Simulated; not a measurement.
# Ba4Ge2Se8, r2SCAN: a self-consistent calculation at fixed positions

Program: an electronic-structure code (development build), plane waves with its own PAW datasets. The cell matches entry 7222505 of the Crystallography Open Database, at 1.025 times its volume per atom.

## Input

Lengths are in Å, energies in eV and positions fractional. Keys for the starting density, mixing and convergence are left out.

```yaml
crystal:
  lattice:
    - [7.05420957, 0.0, 0.0]
    - [0.0, 7.15302779, 0.0]
    - [-3.03223723, 0.0, 8.73930231]
  atoms:
    - { symbol: Ba, position: [0.2854, 0.25, 0.07688] }
    - { symbol: Ba, position: [0.7146, 0.75, 0.92312] }
    - { symbol: Ba, position: [0.21266, 0.25, 0.5458] }
    - { symbol: Ba, position: [0.78734, 0.75, 0.4542] }
    - { symbol: Ge, position: [0.79291, 0.25, 0.71097] }
    - { symbol: Ge, position: [0.20709, 0.75, 0.28903] }
    - { symbol: Se, position: [0.63161, 0.25, 0.44204] }
    - { symbol: Se, position: [0.36839, 0.75, 0.55796] }
    - { symbol: Se, position: [0.98951, 0.49117, 0.22706] }
    - { symbol: Se, position: [0.01049, 0.99117, 0.77294] }
    - { symbol: Se, position: [0.01049, 0.50883, 0.77294] }
    - { symbol: Se, position: [0.98951, 0.00883, 0.22706] }
    - { symbol: Se, position: [0.5857, 0.25, 0.86643] }
    - { symbol: Se, position: [0.4143, 0.75, 0.13357] }
kpoints:
  mp_grid: { grid: [3, 3, 2], shift: [0.0, 0.5, 0.0] }
magnetization:
  spin_polarized: false
scf:
  occupations: { method: fermi_dirac, width: 0.0136 }
  lower_state_search: "off"
hamiltonian:
  pseudopotentials: { kind: paw }
  xc: r2scan
basis:
  ecutwfc: 500
```

## Result

- Free energy: -76311.0253 eV per cell, -5450.7875 eV per atom (its zero depends on the PAW datasets)
- Energy extrapolated to zero smearing: -76311.0253 eV per cell
- Valence electrons: 196
- k-points at the start of the run: 8
- Spin: not polarised

Electrons near each atom are the smooth valence density's integral over a sphere (radii in Å: Ba 1.40, Ge 1.40, Se 1.40). The spheres may overlap, only waves up to 11 Å⁻¹ are summed, and the values aren't ionic charges.

| Atom | Electrons |
|---|---|
| Ba 1 | 7.29 |
| Ba 2 | 7.29 |
| Ba 3 | 7.32 |
| Ba 4 | 7.32 |
| Ge 5 | 13.16 |
| Ge 6 | 13.16 |
| Se 7 | 15.06 |
| Se 8 | 15.06 |
| Se 9 | 15.12 |
| Se 10 | 15.12 |
| Se 11 | 15.12 |
| Se 12 | 15.12 |
| Se 13 | 15.09 |
| Se 14 | 15.09 |

Long-wave Fourier components of the smooth valence density, as its integral over the cell times exp(-iG·r), in electrons:

| h k l | d, Å | Re | Im |
|---|---|---|---|
| 0 0 1 | 8.739 | -7.08 | 0.00 |
| 1 0 0 | 6.665 | 20.6 | 0.00 |
| 1 0 -1 | 6.408 | 28.1 | 0.00 |
| 0 1 1 | 5.535 | 29.1 | 0.00 |
| 0 1 -1 | 5.535 | -29.1 | 0.00 |
| 1 1 0 | 4.876 | 32.8 | 0.00 |
| 1 -1 0 | 4.876 | -32.8 | 0.00 |
| 1 1 -1 | 4.773 | -8.10 | 0.00 |
| 1 -1 -1 | 4.773 | 8.10 | 0.00 |
| 1 0 1 | 4.619 | -20.3 | 0.00 |
| 0 0 2 | 4.370 | -37.9 | 0.00 |
| 1 0 -2 | 4.370 | -35.8 | 0.00 |
| 1 1 1 | 3.881 | -18.6 | 0.00 |
| 1 -1 1 | 3.881 | 18.6 | 0.00 |

This state isn't known to be the ground state.
